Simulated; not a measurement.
# PbTi4O8, r2SCAN: a self-consistent calculation at fixed positions

Program: an electronic-structure code (development build), plane waves with its own PAW datasets. The system is an isolated atom, molecule or cluster in a periodic box.

## Input

Lengths are in Å, energies in eV and positions fractional. Keys for the starting density, mixing and convergence are left out.

```yaml
crystal:
  lattice:
    - [13.078627, 0.0, 0.0]
    - [0.0, 13.555621, 0.0]
    - [0.0, 0.0, 13.325281]
  atoms:
    - { symbol: Pb, position: [0.56045447, 0.620536683, 0.344255843] }
    - { symbol: Ti, position: [0.378009682, 0.677985476, 0.505939902], spin: 1 }
    - { symbol: O, position: [0.336181012, 0.602454331, 0.60413319] }
    - { symbol: O, position: [0.384796416, 0.581499708, 0.398689567] }
    - { symbol: O, position: [0.526056103, 0.664824106, 0.523512998] }
    - { symbol: Ti, position: [0.659226912, 0.622427109, 0.575168757], spin: 1 }
    - { symbol: O, position: [0.61655774, 0.547683876, 0.672419163] }
    - { symbol: O, position: [0.666241214, 0.525569144, 0.465902276] }
    - { symbol: Ti, position: [0.656974444, 0.398871938, 0.39398375], spin: 1 }
    - { symbol: O, position: [0.615654609, 0.322014524, 0.494359318] }
    - { symbol: O, position: [0.524720487, 0.441632818, 0.343739743] }
    - { symbol: Ti, position: [0.373393774, 0.455697764, 0.327580837], spin: 1 }
    - { symbol: O, position: [0.333758786, 0.377169084, 0.424921484] }
kpoints:
  mp_grid: { grid: [1, 1, 1], shift: [0.0, 0.0, 0.0] }
magnetization:
  spin_polarized: true
scf:
  occupations: { method: fermi_dirac }
hamiltonian:
  pseudopotentials: { kind: paw }
  xc: r2scan
basis:
  ecutwfc: 500
```

## Result

- Free energy: -26486.2934 eV per cell, -2037.4072 eV per atom (its zero depends on the PAW datasets)
- Energy extrapolated to zero smearing: -26486.1671 eV per cell
- Valence electrons: 110
- k-points at the start of the run: 1
- Spin: collinear
- Total spin moment of the cell: about 2.0 μB

Electrons near each atom are the smooth valence density's integral over a sphere (radii in Å: Pb 1.40, Ti 1.40, O 0.95). The spheres may overlap, only waves up to 11 Å⁻¹ are summed, and the values aren't ionic charges. The spin moments are the program's own, from other spheres that don't overlap.

| Atom | Electrons | Spin moment, μB |
|---|---|---|
| Pb 1 | 11.81 | 0.00 |
| Ti 2 | 11.61 | 0.23 |
| O 3 | 5.55 | -0.07 |
| O 4 | 5.69 | -0.02 |
| O 5 | 5.67 | -0.02 |
| Ti 6 | 11.61 | 0.22 |
| O 7 | 5.56 | -0.06 |
| O 8 | 5.67 | -0.02 |
| Ti 9 | 11.49 | 0.24 |
| O 10 | 5.52 | -0.08 |
| O 11 | 5.67 | -0.02 |
| Ti 12 | 11.51 | 0.28 |
| O 13 | 5.54 | -0.08 |

Long-wave Fourier components of the smooth valence density, as its integral over the cell times exp(-iG·r), in electrons:

| h k l | d, Å | Re | Im |
|---|---|---|---|
| 0 1 0 | 13.556 | -80.7 | 19.7 |
| 0 0 1 | 13.325 | -82.5 | -24.9 |
| 1 0 0 | 13.079 | -75.7 | 8.54 |
| 0 1 1 | 9.503 | 48.5 | 4.55 |
| 0 1 -1 | 9.503 | 67.8 | -37.3 |
| 1 1 0 | 9.412 | 58.0 | -23.3 |
| 1 -1 0 | 9.412 | 52.1 | 8.95 |
| 1 0 1 | 9.334 | 51.2 | 13.0 |
| 1 0 -1 | 9.334 | 60.2 | -27.2 |
| 1 1 1 | 7.688 | -34.5 | 2.64 |
| 1 1 -1 | 7.688 | -52.1 | 36.7 |
| 1 -1 1 | 7.688 | -32.9 | -23.2 |
| 1 -1 -1 | 7.688 | -34.7 | 9.84 |
| 0 2 0 | 6.778 | 19.8 | -21.6 |

This state isn't known to be the ground state.
